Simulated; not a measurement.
# Cu2F8Na4, r2SCAN: a self-consistent calculation at fixed positions

Program: an electronic-structure code (development build), plane waves with its own PAW datasets. The cell is a slab in vacuum. It was generated, and needn't be a real material.

## Input

Lengths are in Å, energies in eV and positions fractional. Keys for the starting density, mixing and convergence are left out.

```yaml
crystal:
  lattice:
    - [5.668717, 0.0, 0.0]
    - [-0.199604, 3.156864, 0.0]
    - [0.0, 0.0, 24.8601725]
  atoms:
    - { symbol: Cu, position: [0.007737, 0.967271, 0.59842102] }
    - { symbol: Cu, position: [0.45804, 0.004259, 0.41115389] }
    - { symbol: F, position: [0.235706, 0.531188, 0.39420288] }
    - { symbol: F, position: [0.225834, 0.469019, 0.57247247] }
    - { symbol: F, position: [0.758723, 0.428981, 0.43794343] }
    - { symbol: F, position: [0.755824, 0.652106, 0.61767279] }
    - { symbol: Na, position: [0.418798, 0.49334, 0.65395283] }
    - { symbol: Na, position: [0.053482, 0.499809, 0.48905371] }
    - { symbol: Na, position: [0.551919, 0.495275, 0.53740771] }
    - { symbol: Na, position: [0.908273, 0.535404, 0.34731661] }
    - { symbol: F, position: [0.110126, 0.083416, 0.65808765] }
    - { symbol: F, position: [0.333534, 0.078949, 0.49182752] }
    - { symbol: F, position: [0.860657, 0.006868, 0.52255995] }
    - { symbol: F, position: [0.637968, 0.093448, 0.34191235] }
kpoints:
  mp_grid: { grid: [3, 6, 1], shift: [0.0, 0.5, 0.0] }
magnetization:
  spin_polarized: false
scf:
  occupations: { method: fermi_dirac }
  lower_state_search: "off"
hamiltonian:
  pseudopotentials: { kind: paw }
  xc: r2scan
efield:
  axis: 3
  dipole_correction: true
basis:
  ecutwfc: 500
```

## Result

- Free energy: -25701.6367 eV per cell, -1835.8312 eV per atom (its zero depends on the PAW datasets)
- Energy extrapolated to zero smearing: -25701.4880 eV per cell
- Valence electrons: 130
- k-points at the start of the run: 9
- Spin: not polarised

Electrons near each atom are the smooth valence density's integral over a sphere (radii in Å: Cu 1.40, F 0.96, Na 1.40). The spheres may overlap, only waves up to 11 Å⁻¹ are summed, and the values aren't ionic charges.

| Atom | Electrons |
|---|---|
| Cu 1 | 20.02 |
| Cu 2 | 18.30 |
| F 3 | 6.73 |
| F 4 | 6.77 |
| F 5 | 6.69 |
| F 6 | 6.80 |
| Na 7 | 8.42 |
| Na 8 | 8.80 |
| Na 9 | 8.59 |
| Na 10 | 8.45 |
| F 11 | 6.89 |
| F 12 | 6.74 |
| F 13 | 6.74 |
| F 14 | 6.72 |

Long-wave Fourier components of the smooth valence density, as the integral over the cell of the density times exp(-iG·r), in electrons:

| h k l | d, Å | Re | Im |
|---|---|---|---|
| 0 0 1 | 24.860 | -104 | 3.85 |
| 0 0 2 | 12.430 | 44.2 | -5.52 |
| 0 0 3 | 8.287 | 11.9 | 4.28 |
| 0 0 4 | 6.215 | -35.1 | -1.32 |
| 1 0 0 | 5.657 | 4.29 | -4.54 |
| 1 0 1 | 5.516 | 4.53 | 19.0 |
| 1 0 -1 | 5.516 | -11.0 | -9.88 |
| 1 0 2 | 5.149 | -5.48 | -28.2 |
| 1 0 -2 | 5.149 | 7.03 | 20.2 |
| 0 0 5 | 4.972 | 24.7 | -1.14 |
| 1 0 3 | 4.672 | -2.49 | 28.4 |
| 1 0 -3 | 4.672 | 5.26 | -23.9 |
| 1 0 4 | 4.184 | 10.8 | -18.3 |
| 1 0 -4 | 4.184 | -14.0 | 20.2 |

This state isn't known to be the ground state.
